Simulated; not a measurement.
# MnBr2, a composed functional: a self-consistent calculation at fixed positions

Program: an electronic-structure code (development build), plane waves with its own PAW datasets. The cell is strained, with displaced atoms. It was generated, and needn't be a real material.

## Input

Lengths are in Å, energies in eV and positions fractional. Keys for the starting density, mixing and convergence are left out.

```yaml
crystal:
  lattice:
    - [3.840793, -0.104594, -0.020056]
    - [-2.010977, 3.324389, 0.00407]
    - [-0.032499, -0.011147, 6.457525]
  atoms:
    - { symbol: Mn, position: [0.995362, 0.006122, 0.993168], spin: 4.5 }
    - { symbol: Br, position: [0.348399, 0.648783, 0.251014] }
    - { symbol: Br, position: [0.670627, 0.319535, 0.741539] }
kpoints:
  mp_grid: { grid: [3, 3, 2], shift: [0, 0, 0] }
magnetization:
  spin_polarized: true
scf:
  occupations: { method: fermi_dirac }
hamiltonian:
  pseudopotentials: { kind: paw }
  xc:
    exchange: pbe
    correlation: pbe
    exx: { coeff: 0.11, omega: 0.12 }
basis:
  ecutwfc: 420
```

## Result

The hybrid ran on the mesh above. Its free energy and density were then corrected to a 6×6×3 mesh, by adding the change that a PBE run showed between the two meshes.

- Free energy: -9469.3387 eV per cell, -3156.4462 eV per atom (its zero depends on the PAW datasets)
- Valence electrons: 29
- k-points at the start of the run: 10
- Spin: collinear
- Total spin moment of the cell: about 5.0 μB

Electrons near each atom are the smooth valence density's integral over a sphere (radii in Å: Mn 1.40, Br 1.40). The spheres may overlap, only waves up to 11 Å⁻¹ are summed, and the values aren't ionic charges. The spin moments are the program's own, from other spheres that don't overlap.

| Atom | Electrons | Spin moment, μB |
|---|---|---|
| Mn 1 | 13.75 | 4.50 |
| Br 2 | 6.10 | 0.09 |
| Br 3 | 6.10 | 0.09 |

Long-wave Fourier components of the smooth valence density, as its integral over the cell times exp(-iG·r), in electrons:

| h k l | d, Å | Re | Im |
|---|---|---|---|
| 0 0 1 | 6.457 | 13.1 | 0.56 |
| 1 -1 0 | 3.391 | 7.78 | 1.26 |
| 0 1 0 | 3.268 | 7.39 | -0.76 |
| 1 0 0 | 3.232 | 7.26 | 0.52 |
| 0 0 2 | 3.229 | 4.17 | 0.62 |
| 1 -1 -1 | 3.011 | 5.30 | 1.20 |
| 1 -1 1 | 2.993 | 15.3 | 0.45 |
| 0 1 -1 | 2.921 | 5.49 | -1.19 |
| 0 1 1 | 2.912 | 14.7 | 0.62 |
| 1 0 -1 | 2.903 | 14.7 | -0.52 |
| 1 0 1 | 2.878 | 5.60 | 0.89 |
| 1 -1 -2 | 2.347 | 10.2 | -0.45 |
| 1 -1 2 | 2.330 | 9.90 | 1.20 |
| 0 1 -2 | 2.301 | 10.1 | -0.99 |

This state isn't known to be the ground state.
